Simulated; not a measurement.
# Cd2F5Rb2, a composed functional: a self-consistent calculation at fixed positions

Program: an electronic-structure code (development build), plane waves with its own PAW datasets. The cell is a crystal's, with a point defect. It was generated, and needn't be a real material.

## Input

Lengths are in Å, energies in eV and positions fractional. Keys for the starting density, mixing and convergence are left out.

```yaml
crystal:
  lattice:
    - [-3.169574, 3.148454, 4.256616]
    - [3.143061, -3.177745, 4.258701]
    - [3.197722, 3.205894, -4.278602]
  atoms:
    - { symbol: Cd, position: [0.493523, 0.987769, 0.471405] }
    - { symbol: Cd, position: [0.941875, 0.450006, 0.464545] }
    - { symbol: F, position: [0.223917, 0.735043, 0.437617] }
    - { symbol: Rb, position: [0.227688, 0.22448, 0.022278] }
    - { symbol: Rb, position: [0.773646, 0.745539, 0.019547] }
    - { symbol: F, position: [0.728368, 0.195969, 0.986238] }
    - { symbol: F, position: [0.245044, 0.329853, 0.604293] }
    - { symbol: F, position: [0.295808, 0.794965, 0.024618] }
    - { symbol: F, position: [0.782617, 0.730623, 0.478267] }
kpoints:
  mp_grid: { grid: [4, 4, 4], shift: [0.0, 0.0, 0.0] }
magnetization:
  spin_polarized: false
scf:
  occupations: { method: fermi_dirac }
  lower_state_search: "off"
hamiltonian:
  pseudopotentials: { kind: paw }
  xc:
    exchange: { pbe: { weight: 1.0, kappa: 0.591, mu: 0.219 } }
    correlation: pbesol
total_charge: 2
basis:
  ecutwfc: 420
```

## Result

- Free energy: -27111.3891 eV per cell, -3012.3766 eV per atom (its zero depends on the PAW datasets)
- Energy extrapolated to zero smearing: -27111.2746 eV per cell
- Valence electrons: 91
- k-points at the start of the run: 36
- Spin: not polarised

Electrons near each atom are the smooth valence density's integral over a sphere (radii in Å: Cd 1.40, F 0.96, Rb 1.40). The spheres may overlap, only waves up to 11 Å⁻¹ are summed, and the values aren't ionic charges.

| Atom | Electrons |
|---|---|
| Cd 1 | 18.50 |
| Cd 2 | 18.65 |
| F 3 | 6.57 |
| Rb 4 | 7.40 |
| Rb 5 | 7.41 |
| F 6 | 6.58 |
| F 7 | 6.59 |
| F 8 | 6.59 |
| F 9 | 6.62 |

Long-wave Fourier components of the smooth valence density, as its integral over the cell times exp(-iG·r), in electrons:

| h k l | d, Å | Re | Im |
|---|---|---|---|
| 0 1 -1 | 5.109 | 0.45 | -2.79 |
| 1 0 -1 | 5.101 | -4.09 | 0.93 |
| 1 0 0 | 5.076 | 0.64 | -1.15 |
| 0 1 0 | 5.070 | 1.09 | 3.65 |
| 0 0 1 | 4.508 | -24.1 | -7.95 |
| 1 -1 0 | 4.468 | -27.5 | 0.65 |
| 1 1 -1 | 4.258 | 36.6 | 4.00 |
| 1 -1 1 | 3.177 | 18.4 | 9.53 |
| 1 -1 -1 | 3.170 | 23.2 | -8.77 |
| 1 1 -2 | 3.110 | -28.0 | -7.62 |
| 0 2 -1 | 3.083 | -27.8 | -11.0 |
| 2 0 -1 | 3.082 | -29.7 | -4.66 |
| 1 1 0 | 3.081 | -28.1 | -7.02 |
| 0 1 -2 | 2.710 | 8.63 | 3.87 |

This state isn't known to be the ground state.
